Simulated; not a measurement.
# N2H4, PBE: a self-consistent calculation at fixed positions

Program: an electronic-structure code (development build), plane waves with its own PAW datasets. The system is an isolated atom, molecule or cluster in a periodic box.

## Input

Lengths are in Å, energies in eV and positions fractional. Keys for the starting density, mixing and convergence are left out.

```yaml
crystal:
  lattice:
    - [13.281741, 0.0, 0.0]
    - [0.0, 13.796966, 0.0]
    - [0.0, 0.0, 13.815057]
  atoms:
    - { symbol: "N", position: [0.562012607, 0.471769144, 0.513357088] }
    - { symbol: "N", position: [0.512357252, 0.560439774, 0.491949299] }
    - { symbol: H, position: [0.546028923, 0.451484484, 0.578920639] }
    - { symbol: H, position: [0.524299803, 0.421631492, 0.464783211] }
    - { symbol: H, position: [0.524662926, 0.578368508, 0.421079361] }
    - { symbol: H, position: [0.437987393, 0.547047372, 0.49615982] }
kpoints:
  mp_grid: { grid: [1, 1, 1], shift: [0.0, 0.0, 0.0] }
magnetization:
  spin_polarized: false
scf:
  occupations: { method: fermi_dirac }
  lower_state_search: "off"
hamiltonian:
  pseudopotentials: { kind: paw }
  xc: pbe
basis:
  ecutwfc: 420
```

## Result

- Free energy: -831.1856 eV per cell, -138.5309 eV per atom (its zero depends on the PAW datasets)
- Energy extrapolated to zero smearing: -831.1856 eV per cell
- Valence electrons: 14
- k-points at the start of the run: 1
- Spin: not polarised

Electrons near each atom are the smooth valence density's integral over a sphere (radii in Å: N 1.02, H 0.66). The spheres may overlap, only waves up to 11 Å⁻¹ are summed, and the values aren't ionic charges.

| Atom | Electrons |
|---|---|
| N 1 | 5.48 |
| N 2 | 5.52 |
| H 3 | 1.06 |
| H 4 | 0.87 |
| H 5 | 0.96 |
| H 6 | 1.00 |

Long-wave Fourier components of the smooth valence density, as its integral over the cell times exp(-iG·r), in electrons:

| h k l | d, Å | Re | Im |
|---|---|---|---|
| 0 0 1 | 13.815 | -13.5 | -0.01 |
| 0 1 0 | 13.797 | -12.9 | 1.04 |
| 1 0 0 | 13.282 | -13.1 | 2.61 |
| 0 1 1 | 9.762 | 12.8 | -1.05 |
| 0 1 -1 | 9.762 | 12.1 | -0.96 |
| 1 0 1 | 9.575 | 12.5 | -2.46 |
| 1 0 -1 | 9.575 | 12.8 | -2.55 |
| 1 1 0 | 9.569 | 12.5 | -3.54 |
| 1 -1 0 | 9.569 | 11.7 | -1.38 |
| 1 1 1 | 7.866 | -12.2 | 3.48 |
| 1 1 -1 | 7.866 | -11.9 | 3.34 |
| 1 -1 1 | 7.866 | -10.8 | 1.26 |
| 1 -1 -1 | 7.866 | -11.8 | 1.39 |
| 0 0 2 | 6.907 | 12.0 | 0.01 |

This state isn't known to be the ground state.
